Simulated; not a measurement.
# Yb4Pd8Si4, PBE: a self-consistent calculation at fixed positions

Program: an electronic-structure code (development build), plane waves with its own PAW datasets. The cell matches entry 1563573 of the Crystallography Open Database, at 0.984 times its volume per atom.

## Input

Lengths are in Å, energies in eV and positions fractional. Keys for the starting density, mixing and convergence are left out.

```yaml
crystal:
  lattice:
    - [7.138433, 0.0, 0.0]
    - [0.0, 6.895761, 0.0]
    - [0.0, 0.0, 5.410987]
  atoms:
    - { symbol: Yb, position: [0.02662, 0.25, 0.6399] }
    - { symbol: Yb, position: [0.47338, 0.75, 0.1399] }
    - { symbol: Yb, position: [0.52662, 0.25, 0.8601] }
    - { symbol: Yb, position: [0.97338, 0.75, 0.3601] }
    - { symbol: Pd, position: [0.17897, 0.05161, 0.0937] }
    - { symbol: Pd, position: [0.32103, 0.94839, 0.5937] }
    - { symbol: Pd, position: [0.67897, 0.44839, 0.4063] }
    - { symbol: Pd, position: [0.82103, 0.55161, 0.9063] }
    - { symbol: Pd, position: [0.82103, 0.94839, 0.9063] }
    - { symbol: Pd, position: [0.67897, 0.05161, 0.4063] }
    - { symbol: Pd, position: [0.32103, 0.55161, 0.5937] }
    - { symbol: Pd, position: [0.17897, 0.44839, 0.0937] }
    - { symbol: Si, position: [0.3779, 0.25, 0.3594] }
    - { symbol: Si, position: [0.1221, 0.75, 0.8594] }
    - { symbol: Si, position: [0.8779, 0.25, 0.1406] }
    - { symbol: Si, position: [0.6221, 0.75, 0.6406] }
kpoints:
  mp_grid: { grid: [3, 3, 4], shift: [0.5, 0.5, 0.5] }
magnetization:
  spin_polarized: false
scf:
  occupations: { method: fermi_dirac }
  lower_state_search: "off"
hamiltonian:
  pseudopotentials: { kind: paw }
  xc: pbe
basis:
  ecutwfc: 420
```

## Result

- Free energy: -113519.8860 eV per cell, -7094.9929 eV per atom (its zero depends on the PAW datasets)
- Energy extrapolated to zero smearing: -113519.5424 eV per cell
- Valence electrons: 256
- k-points at the start of the run: 8
- Spin: not polarised

Electrons near each atom are the smooth valence density's integral over a sphere (radii in Å: Yb 1.40, Pd 1.40, Si 1.40). The spheres may overlap, only waves up to 11 Å⁻¹ are summed, and the values aren't ionic charges.

| Atom | Electrons |
|---|---|
| Yb 1 | 22.15 |
| Yb 2 | 22.15 |
| Yb 3 | 22.15 |
| Yb 4 | 22.15 |
| Pd 5 | 17.54 |
| Pd 6 | 17.54 |
| Pd 7 | 17.54 |
| Pd 8 | 17.54 |
| Pd 9 | 17.54 |
| Pd 10 | 17.54 |
| Pd 11 | 17.54 |
| Pd 12 | 17.54 |
| Si 13 | 3.76 |
| Si 14 | 3.76 |
| Si 15 | 3.76 |
| Si 16 | 3.76 |

Long-wave Fourier components of the smooth valence density, as its integral over the cell times exp(-iG·r), in electrons:

| h k l | d, Å | Re | Im |
|---|---|---|---|
| 1 0 1 | 4.312 | -3.56 | 0.00 |
| 1 0 -1 | 4.312 | -3.56 | 0.00 |
| 0 1 1 | 4.257 | 32.9 | 0.00 |
| 0 1 -1 | 4.257 | -32.9 | 0.00 |
| 1 1 1 | 3.656 | -14.7 | 0.00 |
| 1 1 -1 | 3.656 | -14.7 | 0.00 |
| 1 -1 1 | 3.656 | 14.7 | 0.00 |
| 1 -1 -1 | 3.656 | 14.7 | 0.00 |
| 2 0 0 | 3.569 | 2.18 | 0.00 |
| 0 2 0 | 3.448 | 4.96 | 0.00 |
| 2 1 0 | 3.170 | -41.3 | 0.00 |
| 2 -1 0 | 3.170 | 41.3 | 0.00 |
| 2 0 1 | 2.979 | -20.3 | 0.00 |
| 2 0 -1 | 2.979 | 20.3 | 0.00 |

This state isn't known to be the ground state.
